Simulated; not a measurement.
# B2F4, PBE: a self-consistent calculation at fixed positions

Program: an electronic-structure code (development build), plane waves with its own PAW datasets. The cell is a known structure type with other elements put in, then strained and with its atoms displaced. It was generated, and needn't be a real material.

## Input

Lengths are in Å, energies in eV and positions fractional. Keys for the starting density, mixing and convergence are left out.

```yaml
crystal:
  lattice:
    - [-2.507257, 2.470127, 2.183392]
    - [2.42969, -2.431012, 2.046443]
    - [2.551424, 2.47518, -2.137483]
  atoms:
    - { symbol: B, position: [0.250988, 0.248271, 0.994745] }
    - { symbol: B, position: [0.74564, 0.774156, 0.018525] }
    - { symbol: F, position: [0.675114, 0.184971, 0.841441] }
    - { symbol: F, position: [0.139322, 0.323378, 0.479557] }
    - { symbol: F, position: [0.326396, 0.798617, 0.159095] }
    - { symbol: F, position: [0.837445, 0.675542, 0.4724] }
kpoints:
  mp_grid: { grid: [6, 6, 5], shift: [0.0, 0.0, 0.5] }
magnetization:
  spin_polarized: false
scf:
  occupations: { method: fermi_dirac }
  lower_state_search: "off"
hamiltonian:
  pseudopotentials: { kind: paw }
  xc: pbe
basis:
  ecutwfc: 420
```

## Result

- Free energy: -3534.5975 eV per cell, -589.0996 eV per atom (its zero depends on the PAW datasets)
- Energy extrapolated to zero smearing: -3534.5693 eV per cell
- Valence electrons: 34
- k-points at the start of the run: 92
- Spin: not polarised

Electrons near each atom are the smooth valence density's integral over a sphere (radii in Å: B 1.15, F 0.96). The spheres may overlap, only waves up to 11 Å⁻¹ are summed, and the values aren't ionic charges.

| Atom | Electrons |
|---|---|
| B 1 | 2.02 |
| B 2 | 2.06 |
| F 3 | 6.59 |
| F 4 | 6.60 |
| F 5 | 6.60 |
| F 6 | 6.60 |

Long-wave Fourier components of the smooth valence density, as its integral over the cell times exp(-iG·r), in electrons:

| h k l | d, Å | Re | Im |
|---|---|---|---|
| 0 0 1 | 3.541 | -2.57 | -1.86 |
| 1 -1 0 | 3.476 | -3.50 | 1.22 |
| 1 0 -1 | 3.282 | -1.28 | 0.51 |
| 1 0 0 | 3.244 | 1.42 | 0.52 |
| 0 1 -1 | 3.183 | -1.86 | -1.06 |
| 0 1 0 | 3.165 | -0.88 | 0.17 |
| 1 -1 -1 | 2.489 | -8.97 | 0.81 |
| 1 -1 1 | 2.472 | -7.27 | -0.73 |
| 1 1 -1 | 2.114 | 15.9 | -0.20 |
| 1 0 -2 | 2.000 | 12.5 | -1.16 |
| 2 -1 -1 | 1.990 | -10.8 | 0.26 |
| 2 -1 0 | 1.977 | 12.0 | 0.83 |
| 1 0 1 | 1.973 | -11.9 | -0.93 |
| 0 1 -2 | 1.972 | -10.7 | 0.50 |

This state isn't known to be the ground state.
